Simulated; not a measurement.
# TiRb2Cl6, a composed functional: a self-consistent calculation at fixed positions

Program: an electronic-structure code (development build), plane waves with its own PAW datasets. The cell is a known structure type with other elements put in, then strained and with its atoms displaced. It was generated, and needn't be a real material.

## Input

Lengths are in Å, energies in eV and positions fractional. Keys for the starting density, mixing and convergence are left out.

```yaml
crystal:
  lattice:
    - [-0.120122, 4.997055, 4.992655]
    - [5.167185, -0.188871, 5.061403]
    - [5.10249, 5.001108, -0.124176]
  atoms:
    - { symbol: Ti, position: [0.999612, 0.991758, 0.024313] }
    - { symbol: Rb, position: [0.252086, 0.251779, 0.212281] }
    - { symbol: Rb, position: [0.728612, 0.763959, 0.757665] }
    - { symbol: Cl, position: [0.780368, 0.22895, 0.211539] }
    - { symbol: Cl, position: [0.244833, 0.793315, 0.211649] }
    - { symbol: Cl, position: [0.215758, 0.783376, 0.796228] }
    - { symbol: Cl, position: [0.733472, 0.228053, 0.791045] }
    - { symbol: Cl, position: [0.236507, 0.209754, 0.780828] }
    - { symbol: Cl, position: [0.71776, 0.791863, 0.235354] }
kpoints:
  mp_grid: { grid: [3, 3, 3], shift: [0.5, 0.5, 0.5] }
magnetization:
  spin_polarized: false
scf:
  occupations: { method: gaussian, width: 0.057 }
  lower_state_search: "off"
hamiltonian:
  pseudopotentials: { kind: paw }
  xc: { exchange: { rpw86: 0.81, b88: 0.19 }, correlation: pbe }
basis:
  ecutwfc: 420
```

## Result

- Free energy: -15689.1764 eV per cell, -1743.2418 eV per atom (its zero depends on the PAW datasets)
- Energy extrapolated to zero smearing: -15689.1764 eV per cell
- Valence electrons: 72
- k-points at the start of the run: 14
- Spin: not polarised

Electrons near each atom are the smooth valence density's integral over a sphere (radii in Å: Ti 1.40, Rb 1.40, Cl 1.28). The spheres may overlap, only waves up to 11 Å⁻¹ are summed, and the values aren't ionic charges.

| Atom | Electrons |
|---|---|
| Ti 1 | 11.21 |
| Rb 2 | 7.43 |
| Rb 3 | 7.42 |
| Cl 4 | 6.27 |
| Cl 5 | 6.27 |
| Cl 6 | 6.26 |
| Cl 7 | 6.21 |
| Cl 8 | 6.25 |
| Cl 9 | 6.20 |

Long-wave Fourier components of the smooth valence density, as its integral over the cell times exp(-iG·r), in electrons:

| h k l | d, Å | Re | Im |
|---|---|---|---|
| 0 1 0 | 6.042 | 18.2 | 0.16 |
| 0 0 1 | 5.942 | 19.7 | -1.42 |
| 1 0 0 | 5.932 | 10.3 | -0.03 |
| 1 1 1 | 5.750 | 11.9 | -1.05 |
| 0 1 1 | 5.192 | 8.98 | -2.41 |
| 1 0 1 | 5.088 | 7.74 | -3.25 |
| 1 1 0 | 5.086 | 7.65 | -1.42 |
| 1 -1 0 | 3.702 | 9.81 | 0.36 |
| 0 1 -1 | 3.668 | 10.9 | 0.16 |
| 1 0 -1 | 3.655 | 10.0 | -0.44 |
| 1 2 1 | 3.612 | 10.4 | -0.43 |
| 1 1 2 | 3.570 | 10.0 | 0.96 |
| 2 1 1 | 3.530 | 9.31 | -2.01 |
| 0 2 1 | 3.152 | 5.04 | -0.29 |

This state isn't known to be the ground state.
